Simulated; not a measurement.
# Tm2Cr2Ge6, PBE: a self-consistent calculation at fixed positions

Program: an electronic-structure code (development build), plane waves with its own PAW datasets. The cell is a known structure type with other elements put in, then strained and with its atoms displaced. It was generated, and needn't be a real material.

## Input

Lengths are in Å, energies in eV and positions fractional. Keys for the starting density, mixing and convergence are left out.

```yaml
crystal:
  lattice:
    - [6.08627, -0.009868, -0.007966]
    - [-3.051681, 5.253608, 0.015447]
    - [-0.007412, 0.012316, 5.653219]
  atoms:
    - { symbol: Tm, position: [0.3394, 0.650799, 0.757991] }
    - { symbol: Tm, position: [0.676551, 0.36566, 0.253237] }
    - { symbol: Cr, position: [0.01815, 0.975177, 0.981575] }
    - { symbol: Cr, position: [0.987477, 0.001486, 0.509685] }
    - { symbol: Ge, position: [0.129001, 0.394769, 0.269077] }
    - { symbol: Ge, position: [0.795742, 0.200602, 0.735288] }
    - { symbol: Ge, position: [0.613874, 0.815061, 0.234529] }
    - { symbol: Ge, position: [0.755099, 0.55022, 0.73227] }
    - { symbol: Ge, position: [0.17006, 0.783534, 0.252469] }
    - { symbol: Ge, position: [0.383367, 0.188178, 0.739251] }
kpoints:
  mp_grid: { grid: [4, 4, 3], shift: [0.5, 0.0, 0.5] }
magnetization:
  spin_polarized: false
scf:
  occupations: { method: fermi_dirac }
  lower_state_search: "off"
hamiltonian:
  pseudopotentials: { kind: paw }
  xc: pbe
basis:
  ecutwfc: 420
```

## Result

- Free energy: -58348.9465 eV per cell, -5834.8947 eV per atom (its zero depends on the PAW datasets)
- Energy extrapolated to zero smearing: -58348.5361 eV per cell
- Valence electrons: 158
- k-points at the start of the run: 24
- Spin: not polarised

Electrons near each atom are the smooth valence density's integral over a sphere (radii in Å: Tm 1.40, Cr 1.40, Ge 1.40). The spheres may overlap, only waves up to 11 Å⁻¹ are summed, and the values aren't ionic charges.

| Atom | Electrons |
|---|---|
| Tm 1 | 20.93 |
| Tm 2 | 21.02 |
| Cr 3 | 13.47 |
| Cr 4 | 13.59 |
| Ge 5 | 13.24 |
| Ge 6 | 13.30 |
| Ge 7 | 13.05 |
| Ge 8 | 13.43 |
| Ge 9 | 13.31 |
| Ge 10 | 13.45 |

Long-wave Fourier components of the smooth valence density, as its integral over the cell times exp(-iG·r), in electrons:

| h k l | d, Å | Re | Im |
|---|---|---|---|
| 0 0 1 | 5.653 | -3.28 | 2.14 |
| 1 -1 0 | 5.273 | -0.33 | -2.78 |
| 1 0 0 | 5.258 | 4.61 | 4.75 |
| 0 1 0 | 5.249 | -6.11 | -0.42 |
| 1 -1 -1 | 3.864 | 4.35 | -7.22 |
| 0 1 1 | 3.855 | 4.72 | 8.18 |
| 1 0 -1 | 3.850 | -8.77 | 5.81 |
| 1 0 1 | 3.850 | 4.81 | -12.0 |
| 1 -1 1 | 3.847 | -3.93 | 4.06 |
| 0 1 -1 | 3.838 | -1.67 | 3.23 |
| 2 -1 0 | 3.043 | 31.7 | 2.99 |
| 1 -2 0 | 3.038 | 41.6 | -1.09 |
| 1 1 0 | 3.029 | 38.5 | -6.88 |
| 0 0 2 | 2.827 | -67.7 | -1.21 |

This state isn't known to be the ground state.
